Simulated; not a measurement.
# Pt4P8, r2SCAN: a self-consistent calculation at fixed positions

Program: an electronic-structure code (development build), plane waves with its own PAW datasets. The cell is a slab in vacuum. It was generated, and needn't be a real material.

## Input

Lengths are in Å, energies in eV and positions fractional. Keys for the starting density, mixing and convergence are left out.

```yaml
crystal:
  lattice:
    - [5.800054, 0.0, 0.0]
    - [0.065579, -5.736313, 0.0]
    - [0.0, 0.0, 22.31416282]
  atoms:
    - { symbol: Pt, position: [0.003171, 0.986115, 0.47908442] }
    - { symbol: Pt, position: [0.045877, 0.486497, 0.61907601] }
    - { symbol: Pt, position: [0.526908, 0.506422, 0.476112] }
    - { symbol: Pt, position: [0.550007, 0.00147, 0.6005649] }
    - { symbol: P, position: [0.366863, 0.339533, 0.57801097] }
    - { symbol: P, position: [0.629344, 0.106734, 0.4465934] }
    - { symbol: P, position: [0.113551, 0.853082, 0.38092399] }
    - { symbol: P, position: [0.908404, 0.578706, 0.51166832] }
    - { symbol: P, position: [0.642482, 0.626674, 0.38342133] }
    - { symbol: P, position: [0.418255, 0.901131, 0.50190617] }
    - { symbol: P, position: [0.901867, 0.104174, 0.57807233] }
    - { symbol: P, position: [0.134002, 0.356933, 0.44563078] }
kpoints:
  mp_grid: { grid: [3, 3, 1], shift: [0.0, 0.0, 0.0] }
magnetization:
  spin_polarized: false
scf:
  occupations: { method: fermi_dirac }
  lower_state_search: "off"
hamiltonian:
  pseudopotentials: { kind: paw }
  xc: r2scan
efield:
  axis: 3
  dipole_correction: true
  amplitude: 0.019
basis:
  ecutwfc: 500
```

## Result

- Free energy: -56215.9026 eV per cell, -4684.6585 eV per atom (its zero depends on the PAW datasets)
- Energy extrapolated to zero smearing: -56215.7966 eV per cell
- Valence electrons: 112
- k-points at the start of the run: 5
- Spin: not polarised

Electrons near each atom are the smooth valence density's integral over a sphere (radii in Å: Pt 1.40, P 1.39). The spheres may overlap, only waves up to 11 Å⁻¹ are summed, and the values aren't ionic charges.

| Atom | Electrons |
|---|---|
| Pt 1 | 17.33 |
| Pt 2 | 16.92 |
| Pt 3 | 17.29 |
| Pt 4 | 17.17 |
| P 5 | 4.73 |
| P 6 | 4.74 |
| P 7 | 4.02 |
| P 8 | 4.56 |
| P 9 | 4.11 |
| P 10 | 4.87 |
| P 11 | 4.71 |
| P 12 | 4.45 |

Long-wave Fourier components of the smooth valence density, as the integral over the cell of the density times exp(-iG·r), in electrons:

| h k l | d, Å | Re | Im |
|---|---|---|---|
| 0 0 1 | 22.314 | -97.6 | 12.8 |
| 0 0 2 | 11.157 | 62.0 | -17.6 |
| 0 0 3 | 7.438 | -22.9 | 10.7 |
| 1 0 0 | 5.800 | 1.19 | 2.64 |
| 0 1 0 | 5.736 | 1.00 | -0.57 |
| 1 0 1 | 5.613 | 1.05 | -1.10 |
| 1 0 -1 | 5.613 | -0.81 | -4.58 |
| 0 0 4 | 5.579 | -3.04 | 5.57 |
| 0 1 1 | 5.556 | 3.59 | -0.06 |
| 0 1 -1 | 5.556 | -7.70 | 1.49 |
| 1 0 2 | 5.146 | -3.93 | 1.59 |
| 1 0 -2 | 5.146 | -1.71 | 4.74 |
| 0 1 2 | 5.101 | -3.85 | -1.01 |
| 0 1 -2 | 5.101 | 12.1 | -0.44 |

This state isn't known to be the ground state.
